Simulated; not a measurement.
# CH4, B3LYP: a self-consistent calculation at fixed positions

Program: an electronic-structure code (development build), plane waves with its own PAW datasets. The system is an isolated atom, molecule or cluster in a periodic box.

## Input

Lengths are in Å, energies in eV and positions fractional. Keys for the starting density, mixing and convergence are left out.

```yaml
crystal:
  lattice:
    - [10.413334, 0.0, 0.0]
    - [0.0, 9.965136, 0.0]
    - [0.0, 0.0, 10.065218]
  atoms:
    - { symbol: C, position: [0.495590834, 0.500882486, 0.47657547] }
    - { symbol: H, position: [0.592450949, 0.550986677, 0.449617678] }
    - { symbol: H, position: [0.407549051, 0.574120789, 0.470781331] }
    - { symbol: H, position: [0.500282479, 0.475668974, 0.578355445] }
    - { symbol: H, position: [0.484802376, 0.425879211, 0.421644555] }
kpoints:
  mp_grid: { grid: [1, 1, 1], shift: [0, 0, 0] }
magnetization:
  spin_polarized: false
scf:
  occupations: { method: gaussian, width: 0.0902 }
hamiltonian:
  pseudopotentials: { kind: paw }
  xc: b3lyp
basis:
  ecutwfc: 420
```

## Result

- Free energy: -317.0095 eV per cell, -63.4019 eV per atom (its zero depends on the PAW datasets)
- Valence electrons: 8
- k-points at the start of the run: 1
- Spin: not polarised

Electrons near each atom are the smooth valence density's integral over a sphere (radii in Å: C 1.06, H 0.66). The spheres may overlap, only waves up to 11 Å⁻¹ are summed, and the values aren't ionic charges.

| Atom | Electrons |
|---|---|
| C 1 | 4.65 |
| H 2 | 0.80 |
| H 3 | 0.78 |
| H 4 | 0.92 |
| H 5 | 1.10 |

Long-wave Fourier components of the smooth valence density, as its integral over the cell times exp(-iG·r), in electrons:

| h k l | d, Å | Re | Im |
|---|---|---|---|
| 1 0 0 | 10.413 | -7.37 | -0.20 |
| 0 0 1 | 10.065 | -7.33 | -1.04 |
| 0 1 0 | 9.965 | -7.39 | 0.19 |
| 1 0 1 | 7.237 | 6.76 | 1.12 |
| 1 0 -1 | 7.237 | 6.76 | -0.73 |
| 1 1 0 | 7.200 | 6.85 | 0.08 |
| 1 -1 0 | 7.200 | 6.80 | 0.23 |
| 0 1 1 | 7.082 | 6.83 | 0.71 |
| 0 1 -1 | 7.082 | 6.74 | -1.14 |
| 1 1 1 | 5.856 | -6.33 | -0.84 |
| 1 1 -1 | 5.856 | -6.27 | 0.76 |
| 1 -1 1 | 5.856 | -6.22 | -1.11 |
| 1 -1 -1 | 5.856 | -6.26 | 0.59 |
| 2 0 0 | 5.207 | 5.81 | 0.34 |

This state isn't known to be the ground state.
